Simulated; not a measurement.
# MnO3La, r2SCAN: a self-consistent calculation at fixed positions

Program: an electronic-structure code (development build), plane waves with its own PAW datasets. The cell is a known structure type with other elements put in, at an estimated volume. It was generated, and needn't be a real material.

## Input

Lengths are in Å, energies in eV and positions fractional. Keys for the starting density, mixing and convergence are left out.

```yaml
crystal:
  lattice:
    - [3.9774262, 0.0, 0.0]
    - [0.0, 3.9774262, 0.0]
    - [0.0, 0.0, 3.9774262]
  atoms:
    - { symbol: Mn, position: [0.0, 0.0, 0.0], spin: 4.0 }
    - { symbol: O, position: [0.5, 0.0, 0.0] }
    - { symbol: O, position: [0.0, 0.5, 0.0] }
    - { symbol: O, position: [0.0, 0.0, 0.5] }
    - { symbol: La, position: [0.5, 0.5, 0.5] }
kpoints:
  mp_grid: { grid: [5, 5, 5], shift: [0.0, 0.0, 0.0] }
magnetization:
  spin_polarized: true
scf:
  occupations: { method: fermi_dirac, width: 0.0351 }
hamiltonian:
  pseudopotentials: { kind: paw }
  xc: r2scan
basis:
  ecutwfc: 500
```

## Result

- Free energy: -11881.3092 eV per cell, -2376.2618 eV per atom (its zero depends on the PAW datasets)
- Energy extrapolated to zero smearing: -11881.3084 eV per cell
- Valence electrons: 44
- k-points at the start of the run: 10
- Spin: collinear
- Total spin moment of the cell: about 4.0 μB

Electrons near each atom are the smooth valence density's integral over a sphere (radii in Å: Mn 1.40, O 0.95, La 1.40). The spheres may overlap, only waves up to 11 Å⁻¹ are summed, and the values aren't ionic charges. The spin moments are the program's own, from other spheres that don't overlap.

| Atom | Electrons | Spin moment, μB |
|---|---|---|
| Mn 1 | 15.10 | 3.40 |
| O 2 | 5.72 | 0.04 |
| O 3 | 5.72 | 0.04 |
| O 4 | 5.72 | 0.04 |
| La 5 | 8.00 | 0.01 |

Long-wave Fourier components of the smooth valence density, as its integral over the cell times exp(-iG·r), in electrons:

| h k l | d, Å | Re | Im |
|---|---|---|---|
| 0 0 1 | 3.977 | 11.2 | 0.00 |
| 0 1 0 | 3.977 | 11.2 | 0.00 |
| 1 0 0 | 3.977 | 11.2 | 0.00 |
| 0 1 1 | 2.812 | 9.03 | 0.00 |
| 0 1 -1 | 2.812 | 9.03 | 0.00 |
| 1 0 1 | 2.812 | 9.03 | 0.00 |
| 1 0 -1 | 2.812 | 9.03 | 0.00 |
| 1 1 0 | 2.812 | 9.03 | 0.00 |
| 1 -1 0 | 2.812 | 9.03 | 0.00 |
| 1 1 1 | 2.296 | -4.58 | 0.00 |
| 1 1 -1 | 2.296 | -4.58 | 0.00 |
| 1 -1 1 | 2.296 | -4.58 | 0.00 |
| 1 -1 -1 | 2.296 | -4.58 | 0.00 |
| 0 0 2 | 1.989 | 17.8 | 0.00 |

This state isn't known to be the ground state.
